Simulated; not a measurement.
# Sm4Cu8, PBE: a self-consistent calculation at fixed positions

Program: an electronic-structure code (development build), plane waves with its own PAW datasets. The cell is a known structure type with other elements put in, at an estimated volume. It was generated, and needn't be a real material.

## Input

Lengths are in Å, energies in eV and positions fractional. Keys for the starting density, mixing and convergence are left out.

```yaml
crystal:
  lattice:
    - [-2.20846004, 3.54120189, 3.68238399]
    - [8.83384018, 0.0, 0.0]
    - [2.20846004, 3.54120189, -3.68238399]
  atoms:
    - { symbol: Sm, position: [0.782, 0.266, 0.718], spin: 5.0 }
    - { symbol: Sm, position: [0.782, 0.766, 0.718], spin: 5.0 }
    - { symbol: Sm, position: [0.218, 0.234, 0.282], spin: 5.0 }
    - { symbol: Sm, position: [0.218, 0.734, 0.282], spin: 5.0 }
    - { symbol: Cu, position: [0.22, 0.083, 0.888], spin: 1.0 }
    - { symbol: Cu, position: [0.22, 0.583, 0.888], spin: 1.0 }
    - { symbol: Cu, position: [0.612, 0.083, 0.28], spin: 1.0 }
    - { symbol: Cu, position: [0.612, 0.583, 0.28], spin: 1.0 }
    - { symbol: Cu, position: [0.78, 0.417, 0.112], spin: 1.0 }
    - { symbol: Cu, position: [0.78, 0.917, 0.112], spin: 1.0 }
    - { symbol: Cu, position: [0.388, 0.417, 0.72], spin: 1.0 }
    - { symbol: Cu, position: [0.388, 0.917, 0.72], spin: 1.0 }
kpoints:
  mp_grid: { grid: [4, 3, 4], shift: [0.5, 0.0, 0.5] }
magnetization:
  spin_polarized: true
scf:
  occupations: { method: gaussian, width: 0.0428 }
hamiltonian:
  pseudopotentials: { kind: paw }
  xc: pbe
basis:
  ecutwfc: 420
```

## Result

- Free energy: -85981.2542 eV per cell, -7165.1045 eV per atom (its zero depends on the PAW datasets)
- Energy extrapolated to zero smearing: -85981.2237 eV per cell
- Valence electrons: 216
- k-points at the start of the run: 16
- Spin: collinear

Electrons near each atom are the smooth valence density's integral over a sphere (radii in Å: Sm 1.40, Cu 1.40). The spheres may overlap, only waves up to 11 Å⁻¹ are summed, and the values aren't ionic charges. The spin moments are the program's own, from other spheres that don't overlap.

| Atom | Electrons | Spin moment, μB |
|---|---|---|
| Sm 1 | 13.83 | 5.59 |
| Sm 2 | 13.83 | 5.59 |
| Sm 3 | 13.83 | 5.59 |
| Sm 4 | 13.83 | 5.59 |
| Cu 5 | 18.56 | 0.01 |
| Cu 6 | 18.56 | 0.01 |
| Cu 7 | 18.56 | 0.01 |
| Cu 8 | 18.56 | 0.01 |
| Cu 9 | 18.56 | 0.01 |
| Cu 10 | 18.56 | 0.01 |
| Cu 11 | 18.56 | 0.01 |
| Cu 12 | 18.56 | 0.01 |

Long-wave Fourier components of the smooth valence density, as its integral over the cell times exp(-iG·r), in electrons:

| h k l | d, Å | Re | Im |
|---|---|---|---|
| 0 0 1 | 5.105 | 29.6 | 0.00 |
| 1 0 0 | 5.105 | -29.6 | 0.00 |
| 0 2 0 | 3.788 | 22.9 | 0.00 |
| 1 -2 -1 | 3.788 | 22.9 | 0.00 |
| 1 0 -1 | 3.682 | -24.1 | 0.00 |
| 1 0 1 | 3.541 | 56.9 | 0.00 |
| 0 2 -1 | 2.627 | 43.4 | 0.00 |
| 1 2 0 | 2.627 | -43.4 | 0.00 |
| 1 -2 -2 | 2.627 | 43.4 | 0.00 |
| 2 -2 -1 | 2.627 | -43.4 | 0.00 |
| 1 2 1 | 2.587 | 71.6 | 0.00 |
| 1 -2 1 | 2.587 | 71.6 | 0.00 |
| 0 2 2 | 2.587 | 71.7 | 0.00 |
| 2 -2 0 | 2.587 | 71.7 | 0.00 |

This state isn't known to be the ground state. An open f shell has many self-consistent states, and a run often ends in a higher one.
